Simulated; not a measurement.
# Li4Fe2Si2Se8, PBE: a self-consistent calculation at fixed positions

Program: an electronic-structure code (development build), plane waves with its own PAW datasets. The cell is a known structure type with other elements put in, then strained and with its atoms displaced. It was generated, and needn't be a real material.

## Input

Lengths are in Å, energies in eV and positions fractional. Keys for the starting density, mixing and convergence are left out.

```yaml
crystal:
  lattice:
    - [7.752107, -0.025412, -0.179934]
    - [-0.021663, 6.701063, 0.052235]
    - [-0.142515, 0.048533, 6.088598]
  atoms:
    - { symbol: Li, position: [0.245846, 0.30849, 0.007277] }
    - { symbol: Li, position: [0.255968, 0.675111, 0.516132] }
    - { symbol: Li, position: [0.76584, 0.328192, 0.003287] }
    - { symbol: Li, position: [0.751655, 0.666799, 0.505889] }
    - { symbol: Fe, position: [0.505633, 0.83737, 0.991436] }
    - { symbol: Fe, position: [0.006979, 0.170059, 0.501274] }
    - { symbol: Si, position: [0.004961, 0.838651, 0.016829] }
    - { symbol: Si, position: [0.501592, 0.172457, 0.521157] }
    - { symbol: Se, position: [0.214522, 0.671038, 0.897198] }
    - { symbol: Se, position: [0.27469, 0.298622, 0.396866] }
    - { symbol: Se, position: [0.790986, 0.685453, 0.907785] }
    - { symbol: Se, position: [0.713276, 0.303578, 0.396062] }
    - { symbol: Se, position: [0.999359, 0.126974, 0.931033] }
    - { symbol: Se, position: [0.491447, 0.875974, 0.425779] }
    - { symbol: Se, position: [0.4935, 0.184169, 0.84035] }
    - { symbol: Se, position: [0.997564, 0.828922, 0.368355] }
kpoints:
  mp_grid: { grid: [3, 3, 3], shift: [0.0, 0.0, 0.0] }
magnetization:
  spin_polarized: false
scf:
  occupations: { method: fermi_dirac }
  lower_state_search: "off"
hamiltonian:
  pseudopotentials: { kind: paw }
  xc: pbe
basis:
  ecutwfc: 420
```

## Result

- Free energy: -54805.9996 eV per cell, -3425.3750 eV per atom (its zero depends on the PAW datasets)
- Energy extrapolated to zero smearing: -54805.7083 eV per cell
- Valence electrons: 180
- k-points at the start of the run: 14
- Spin: not polarised

Electrons near each atom are the smooth valence density's integral over a sphere (radii in Å: Li 1.40, Fe 1.40, Si 1.40, Se 1.40). The spheres may overlap, only waves up to 11 Å⁻¹ are summed, and the values aren't ionic charges.

| Atom | Electrons |
|---|---|
| Li 1 | 3.18 |
| Li 2 | 3.08 |
| Li 3 | 3.04 |
| Li 4 | 2.99 |
| Fe 5 | 15.27 |
| Fe 6 | 15.42 |
| Si 7 | 4.88 |
| Si 8 | 5.24 |
| Se 9 | 15.27 |
| Se 10 | 15.40 |
| Se 11 | 15.38 |
| Se 12 | 15.39 |
| Se 13 | 15.43 |
| Se 14 | 15.32 |
| Se 15 | 15.48 |
| Se 16 | 15.31 |

Long-wave Fourier components of the smooth valence density, as its integral over the cell times exp(-iG·r), in electrons:

| h k l | d, Å | Re | Im |
|---|---|---|---|
| 1 0 0 | 7.746 | 1.66 | -1.69 |
| 0 1 0 | 6.700 | 24.9 | -2.75 |
| 0 0 1 | 6.083 | -1.20 | 1.38 |
| 1 -1 0 | 5.082 | 1.01 | 3.76 |
| 1 1 0 | 5.053 | -2.66 | -4.25 |
| 1 0 -1 | 4.896 | -6.09 | 5.86 |
| 1 0 1 | 4.679 | -4.11 | -2.09 |
| 0 1 1 | 4.539 | -5.71 | 25.5 |
| 0 1 -1 | 4.469 | -0.91 | 28.8 |
| 1 -1 -1 | 3.984 | -4.72 | 6.44 |
| 1 1 -1 | 3.923 | -3.90 | 4.52 |
| 2 0 0 | 3.873 | 25.1 | 0.16 |
| 1 1 1 | 3.852 | -9.04 | -2.93 |
| 1 -1 1 | 3.821 | -4.09 | -1.79 |

This state isn't known to be the ground state.
